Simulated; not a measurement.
# O2Lu2S, PBE with spin-orbit coupling: a self-consistent calculation at fixed positions

Program: an electronic-structure code (development build), plane waves with its own PAW datasets. The cell is a known structure type with other elements put in, at an estimated volume. It was generated, and needn't be a real material.

## Input

Lengths are in Å, energies in eV and positions fractional. Keys for the starting density, mixing and convergence are left out.

```yaml
crystal:
  lattice:
    - [1.874682, 3.247045, 0.0]
    - [-1.874682, 3.247045, 0.0]
    - [0.0, 0.0, 6.471441]
  atoms:
    - { symbol: O, position: [0.6667, 0.6666, 0.627] }
    - { symbol: O, position: [0.3333, 0.3334, 0.373] }
    - { symbol: Lu, position: [0.6667, 0.6666, 0.2803] }
    - { symbol: Lu, position: [0.3333, 0.3334, 0.7197] }
    - { symbol: S, position: [0.0, 0.0, 0.0] }
kpoints:
  mp_grid: { grid: [6, 6, 3], shift: [0.0, 0.0, 0.0] }
magnetization:
  noncollinear: true
  spin_orbit: true
scf:
  occupations: { method: fermi_dirac }
hamiltonian:
  pseudopotentials: { kind: paw_fr }
  xc: pbe
basis:
  ecutwfc: 420
```

## Result

- Free energy: -31546.6577 eV per cell, -6309.3315 eV per atom (its zero depends on the PAW datasets)
- Energy extrapolated to zero smearing: -31546.6577 eV per cell
- Valence electrons: 68
- k-points at the start of the run: 34
- Spin: spinor wavefunctions, with every site's spin moment under 0.01 μB

Electrons near each atom are the smooth valence density's integral over a sphere (radii in Å: O 0.95, Lu 1.40, S 1.32). The spheres may overlap, only waves up to 11 Å⁻¹ are summed, and the values aren't ionic charges.

| Atom | Electrons |
|---|---|
| O 1 | 5.74 |
| O 2 | 5.74 |
| Lu 3 | 23.01 |
| Lu 4 | 23.01 |
| S 5 | 5.47 |

Long-wave Fourier components of the smooth valence density, as its integral over the cell times exp(-iG·r), in electrons:

| h k l | d, Å | Re | Im |
|---|---|---|---|
| 0 0 1 | 6.471 | -11.4 | 0.00 |
| 1 0 0 | 3.247 | -19.7 | 0.00 |
| 1 1 0 | 3.247 | -19.7 | 0.00 |
| 0 1 0 | 3.247 | -19.8 | 0.00 |
| 0 0 2 | 3.236 | -30.5 | 0.00 |
| 1 0 1 | 2.902 | 32.1 | 0.00 |
| 1 0 -1 | 2.902 | -14.3 | 0.00 |
| 1 1 1 | 2.902 | -14.3 | 0.00 |
| 1 1 -1 | 2.902 | 32.1 | 0.00 |
| 0 1 1 | 2.902 | 32.0 | 0.00 |
| 0 1 -1 | 2.902 | -14.2 | 0.00 |
| 1 0 2 | 2.292 | 11.8 | 0.00 |
| 1 0 -2 | 2.292 | 17.7 | 0.00 |
| 1 1 2 | 2.292 | 17.7 | 0.00 |

This state isn't known to be the ground state.
